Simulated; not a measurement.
# K4P4Na2In2, a composed functional: a self-consistent calculation at fixed positions

Program: an electronic-structure code (development build), plane waves with its own PAW datasets. The cell is strained, with displaced atoms. It was generated, and needn't be a real material.

## Input

Lengths are in Å, energies in eV and positions fractional. Keys for the starting density, mixing and convergence are left out.

```yaml
crystal:
  lattice:
    - [-0.01299, -0.002594, 6.621419]
    - [6.639935, -0.003655, -0.013032]
    - [3.322368, 7.452681, -3.320141]
  atoms:
    - { symbol: K, position: [0.812222, 0.403197, 0.641855] }
    - { symbol: K, position: [0.167619, 0.609008, 0.33744] }
    - { symbol: K, position: [0.647569, 0.070801, 0.347841] }
    - { symbol: K, position: [0.315515, 0.919043, 0.612289] }
    - { symbol: P, position: [0.56144, 0.579336, 0.210087] }
    - { symbol: P, position: [0.414834, 0.413782, 0.80927] }
    - { symbol: P, position: [0.92605, 0.803204, 0.796133] }
    - { symbol: P, position: [0.062205, 0.150627, 0.181279] }
    - { symbol: Na, position: [0.245832, 0.020968, 0.980982] }
    - { symbol: Na, position: [0.731241, 0.986842, 0.988504] }
    - { symbol: In, position: [0.776116, 0.505114, 0.983505] }
    - { symbol: In, position: [0.202161, 0.510207, 0.941756] }
kpoints:
  mp_grid: { grid: [3, 3, 3], shift: [0.5, 0.5, 0.5] }
magnetization:
  spin_polarized: false
scf:
  occupations: { method: gaussian, width: 0.2885 }
  lower_state_search: "off"
hamiltonian:
  pseudopotentials: { kind: paw }
  xc: { exchange: rpw86, correlation: lda }
basis:
  ecutwfc: 420
```

## Result

- Free energy: -23863.0309 eV per cell, -1988.5859 eV per atom (its zero depends on the PAW datasets)
- Energy extrapolated to zero smearing: -23863.0308 eV per cell
- Valence electrons: 100
- k-points at the start of the run: 14
- Spin: not polarised

Electrons near each atom are the smooth valence density's integral over a sphere (radii in Å: K 1.40, P 1.39, Na 1.40, In 1.40). The spheres may overlap, only waves up to 11 Å⁻¹ are summed, and the values aren't ionic charges.

| Atom | Electrons |
|---|---|
| K 1 | 7.87 |
| K 2 | 7.85 |
| K 3 | 7.86 |
| K 4 | 7.86 |
| P 5 | 4.35 |
| P 6 | 4.66 |
| P 7 | 4.72 |
| P 8 | 4.48 |
| Na 9 | 8.34 |
| Na 10 | 8.34 |
| In 11 | 11.60 |
| In 12 | 11.78 |

Long-wave Fourier components of the smooth valence density, as its integral over the cell times exp(-iG·r), in electrons:

| h k l | d, Å | Re | Im |
|---|---|---|---|
| 0 0 1 | 7.453 | 25.4 | 4.88 |
| 0 1 0 | 6.068 | -8.08 | 1.96 |
| 0 1 1 | 6.063 | -8.76 | -6.01 |
| 1 0 -1 | 6.053 | 3.91 | -1.34 |
| 1 0 0 | 6.050 | 3.48 | -0.41 |
| 1 -1 -1 | 4.698 | 2.20 | 0.82 |
| 1 1 0 | 4.679 | -0.44 | 0.19 |
| 0 1 -1 | 3.980 | -4.91 | 3.82 |
| 0 1 2 | 3.976 | -0.28 | -6.11 |
| 1 0 -2 | 3.976 | -2.64 | 0.52 |
| 1 -1 0 | 3.975 | -14.1 | -2.60 |
| 1 -1 -2 | 3.974 | 5.89 | -0.99 |
| 1 0 1 | 3.973 | 6.17 | 3.20 |
| 1 1 -1 | 3.965 | -12.5 | 2.20 |

This state isn't known to be the ground state.
